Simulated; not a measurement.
# Te4Ca2IP, a composed functional: a self-consistent calculation at fixed positions

Program: an electronic-structure code (development build), plane waves with its own PAW datasets. The cell is a stack of two films. It was generated, and needn't be a real material.

## Input

Lengths are in Å, energies in eV and positions fractional. Keys for the starting density, mixing and convergence are left out.

```yaml
crystal:
  lattice:
    - [4.431199, 0.022898, -0.015399]
    - [-2.23543, -3.848631, 0.018683]
    - [-0.054248, -0.044678, 15.540642]
  atoms:
    - { symbol: Te, position: [0.044619, 0.188698, 0.190875] }
    - { symbol: Te, position: [0.308972, 0.817479, 0.43182] }
    - { symbol: Te, position: [0.429157, 0.890785, 0.074835] }
    - { symbol: Te, position: [0.680948, 0.543469, 0.320128] }
    - { symbol: Ca, position: [0.13412, 0.050611, 0.898401] }
    - { symbol: Ca, position: [0.444238, 0.717876, 0.69943] }
    - { symbol: I, position: [0.085906, 0.065827, 0.578871] }
    - { symbol: P, position: [0.787342, 0.396294, 0.793944] }
kpoints:
  mp_grid: { grid: [5, 5, 2], shift: [0.0, 0.0, 0.5] }
magnetization:
  spin_polarized: false
scf:
  occupations: { method: fermi_dirac, width: 0.01 }
  lower_state_search: "off"
hamiltonian:
  pseudopotentials: { kind: paw }
  xc: { exchange: r2scan, correlation: pbesol }
basis:
  ecutwfc: 500
```

## Result

- Free energy: -39970.9241 eV per cell, -4996.3655 eV per atom (its zero depends on the PAW datasets)
- Energy extrapolated to zero smearing: -39970.9224 eV per cell
- Valence electrons: 106
- k-points at the start of the run: 25
- Spin: not polarised

Electrons near each atom are the smooth valence density's integral over a sphere (radii in Å: Te 1.40, Ca 1.40, I 1.40, P 1.39). The spheres may overlap, only waves up to 11 Å⁻¹ are summed, and the values aren't ionic charges.

| Atom | Electrons |
|---|---|
| Te 1 | 13.91 |
| Te 2 | 14.00 |
| Te 3 | 14.04 |
| Te 4 | 13.93 |
| Ca 5 | 8.30 |
| Ca 6 | 8.38 |
| I 7 | 15.16 |
| P 8 | 4.44 |

Long-wave Fourier components of the smooth valence density, as its integral over the cell times exp(-iG·r), in electrons:

| h k l | d, Å | Re | Im |
|---|---|---|---|
| 0 0 1 | 15.540 | -9.80 | -14.6 |
| 0 0 2 | 7.770 | -1.76 | -6.85 |
| 0 0 3 | 5.180 | -1.01 | -2.43 |
| 0 0 4 | 3.885 | -13.3 | -3.31 |
| 1 -1 0 | 3.854 | 6.50 | 2.24 |
| 0 1 0 | 3.837 | 20.5 | 7.77 |
| 1 0 0 | 3.820 | 1.01 | -18.8 |
| 1 -1 -1 | 3.749 | -6.04 | 3.03 |
| 1 -1 1 | 3.733 | -6.66 | 8.32 |
| 0 1 1 | 3.730 | 4.30 | -2.19 |
| 0 1 -1 | 3.720 | 5.18 | -13.1 |
| 1 0 -1 | 3.712 | -8.00 | -0.11 |
| 1 0 1 | 3.707 | 2.18 | 5.40 |
| 1 -1 -2 | 3.465 | -32.3 | -1.58 |

This state isn't known to be the ground state.
